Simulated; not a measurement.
# Ga16, a composed functional: a self-consistent calculation at fixed positions

Program: an electronic-structure code (development build), plane waves with its own PAW datasets. The cell is a known structure type with other elements put in, at an estimated volume. It was generated, and needn't be a real material.

## Input

Lengths are in Å, energies in eV and positions fractional. Keys for the starting density, mixing and convergence are left out.

```yaml
crystal:
  lattice:
    - [5.463579, 0.0, 0.0]
    - [0.0, 4.262421, 0.0]
    - [-1.979543, 0.0, 9.486303]
  atoms:
    - { symbol: Ga, position: [0.0314, 0.25, 0.621] }
    - { symbol: Ga, position: [0.9686, 0.75, 0.379] }
    - { symbol: Ga, position: [0.6605, 0.25, 0.4569] }
    - { symbol: Ga, position: [0.3395, 0.75, 0.5431] }
    - { symbol: Ga, position: [0.3275, 0.25, 0.9302] }
    - { symbol: Ga, position: [0.6725, 0.75, 0.0698] }
    - { symbol: Ga, position: [0.339, 0.25, 0.1565] }
    - { symbol: Ga, position: [0.661, 0.75, 0.8435] }
    - { symbol: Ga, position: [0.4719, 0.25, 0.6503] }
    - { symbol: Ga, position: [0.5281, 0.75, 0.3497] }
    - { symbol: Ga, position: [0.1345, 0.25, 0.3406] }
    - { symbol: Ga, position: [0.8655, 0.75, 0.6594] }
    - { symbol: Ga, position: [0.7704, 0.25, 0.1717] }
    - { symbol: Ga, position: [0.2296, 0.75, 0.8283] }
    - { symbol: Ga, position: [0.8707, 0.25, 0.8958] }
    - { symbol: Ga, position: [0.1293, 0.75, 0.1042] }
kpoints:
  mp_grid: { grid: [4, 4, 2], shift: [0.0, 0.5, 0.0] }
magnetization:
  spin_polarized: false
scf:
  occupations: { method: gaussian, width: 0.0256 }
  lower_state_search: "off"
hamiltonian:
  pseudopotentials: { kind: paw }
  xc: { exchange: rpw86, correlation: pbe }
basis:
  ecutwfc: 420
```

## Result

- Free energy: -60999.5246 eV per cell, -3812.4703 eV per atom (its zero depends on the PAW datasets)
- Energy extrapolated to zero smearing: -60999.5223 eV per cell
- Valence electrons: 208
- k-points at the start of the run: 12
- Spin: not polarised

Electrons near each atom are the smooth valence density's integral over a sphere (radii in Å: Ga 1.40). The spheres may overlap, only waves up to 11 Å⁻¹ are summed, and the values aren't ionic charges.

| Atom | Electrons |
|---|---|
| Ga 1 | 12.53 |
| Ga 2 | 12.53 |
| Ga 3 | 12.52 |
| Ga 4 | 12.52 |
| Ga 5 | 12.59 |
| Ga 6 | 12.59 |
| Ga 7 | 12.79 |
| Ga 8 | 12.79 |
| Ga 9 | 12.47 |
| Ga 10 | 12.47 |
| Ga 11 | 12.60 |
| Ga 12 | 12.60 |
| Ga 13 | 12.56 |
| Ga 14 | 12.56 |
| Ga 15 | 12.31 |
| Ga 16 | 12.31 |

Long-wave Fourier components of the smooth valence density, as its integral over the cell times exp(-iG·r), in electrons:

| h k l | d, Å | Re | Im |
|---|---|---|---|
| 0 0 1 | 9.486 | -2.19 | 0.00 |
| 1 0 0 | 5.348 | -1.28 | 0.00 |
| 1 0 -1 | 5.129 | -1.47 | 0.00 |
| 0 0 2 | 4.743 | 2.94 | 0.00 |
| 1 0 1 | 4.298 | -2.42 | 0.00 |
| 1 0 -2 | 3.974 | -5.59 | 0.00 |
| 0 1 1 | 3.888 | -6.02 | 0.00 |
| 0 1 -1 | 3.888 | 6.02 | 0.00 |
| 1 1 0 | 3.333 | -5.58 | 0.00 |
| 1 -1 0 | 3.333 | 5.58 | 0.00 |
| 1 1 -1 | 3.278 | -7.73 | 0.00 |
| 1 -1 -1 | 3.278 | 7.73 | 0.00 |
| 1 0 2 | 3.236 | -8.80 | 0.00 |
| 0 1 2 | 3.170 | -10.3 | 0.00 |

This state isn't known to be the ground state.
